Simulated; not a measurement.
# Ir4Ge4Ce2, a composed functional: a self-consistent calculation at fixed positions

Program: an electronic-structure code (development build), plane waves with its own PAW datasets. The cell is strained, with displaced atoms. It was generated, and needn't be a real material.

## Input

Lengths are in Å, energies in eV and positions fractional. Keys for the starting density, mixing and convergence are left out.

```yaml
crystal:
  lattice:
    - [4.312271, -0.016199, -0.002073]
    - [-0.016199, 4.205567, -0.011359]
    - [-0.004932, -0.027032, 10.138516]
  atoms:
    - { symbol: Ir, position: [0.030054, 0.004507, 0.010332] }
    - { symbol: Ir, position: [0.54427, 0.549663, 0.989335] }
    - { symbol: Ge, position: [0.950905, 0.525892, 0.87794] }
    - { symbol: Ge, position: [0.426249, 0.991795, 0.143686] }
    - { symbol: Ce, position: [0.985783, 0.501231, 0.273367] }
    - { symbol: Ce, position: [0.516607, 6.0e-06, 0.736944] }
    - { symbol: Ge, position: [0.962917, 0.936689, 0.5075] }
    - { symbol: Ge, position: [0.483738, 0.458293, 0.496679] }
    - { symbol: Ir, position: [0.009051, 0.473582, 0.625327] }
    - { symbol: Ir, position: [0.527877, 0.996013, 0.366469] }
kpoints:
  mp_grid: { grid: [4, 4, 2], shift: [0.0, 0.5, 0.5] }
magnetization:
  spin_polarized: false
scf:
  occupations: { method: fermi_dirac, width: 0.0654 }
  lower_state_search: "off"
hamiltonian:
  pseudopotentials: { kind: paw }
  xc:
    exchange: { pbe: { weight: 1.0, kappa: 0.614, mu: 0.1716 } }
    correlation: lyp
basis:
  ecutwfc: 420
```

## Result

- Free energy: -77482.0481 eV per cell, -7748.2048 eV per atom (its zero depends on the PAW datasets)
- Energy extrapolated to zero smearing: -77481.9669 eV per cell
- Valence electrons: 148
- k-points at the start of the run: 16
- Spin: not polarised

Electrons near each atom are the smooth valence density's integral over a sphere (radii in Å: Ir 1.40, Ge 1.40, Ce 1.40). The spheres may overlap, only waves up to 11 Å⁻¹ are summed, and the values aren't ionic charges.

| Atom | Electrons |
|---|---|
| Ir 1 | 16.15 |
| Ir 2 | 16.22 |
| Ge 3 | 13.87 |
| Ge 4 | 13.77 |
| Ce 5 | 9.37 |
| Ce 6 | 9.34 |
| Ge 7 | 13.57 |
| Ge 8 | 13.48 |
| Ir 9 | 16.31 |
| Ir 10 | 16.35 |

Long-wave Fourier components of the smooth valence density, as its integral over the cell times exp(-iG·r), in electrons:

| h k l | d, Å | Re | Im |
|---|---|---|---|
| 0 0 1 | 10.138 | -1.30 | -1.33 |
| 0 0 2 | 5.069 | 31.6 | 0.73 |
| 1 0 0 | 4.312 | 0.90 | 3.93 |
| 0 1 0 | 4.205 | 0.41 | 5.71 |
| 1 0 -1 | 3.970 | 5.67 | -21.1 |
| 1 0 1 | 3.967 | -3.78 | 16.9 |
| 0 1 -1 | 3.892 | 0.46 | 26.7 |
| 0 1 1 | 3.877 | 1.24 | -17.0 |
| 0 0 3 | 3.380 | 5.77 | 5.23 |
| 1 0 -2 | 3.286 | 14.2 | 6.97 |
| 1 0 2 | 3.283 | -6.76 | -2.56 |
| 0 1 -2 | 3.245 | -0.75 | 9.06 |
| 0 1 2 | 3.228 | -7.14 | -0.81 |
| 1 -1 0 | 3.022 | -7.19 | -8.56 |

This state isn't known to be the ground state.
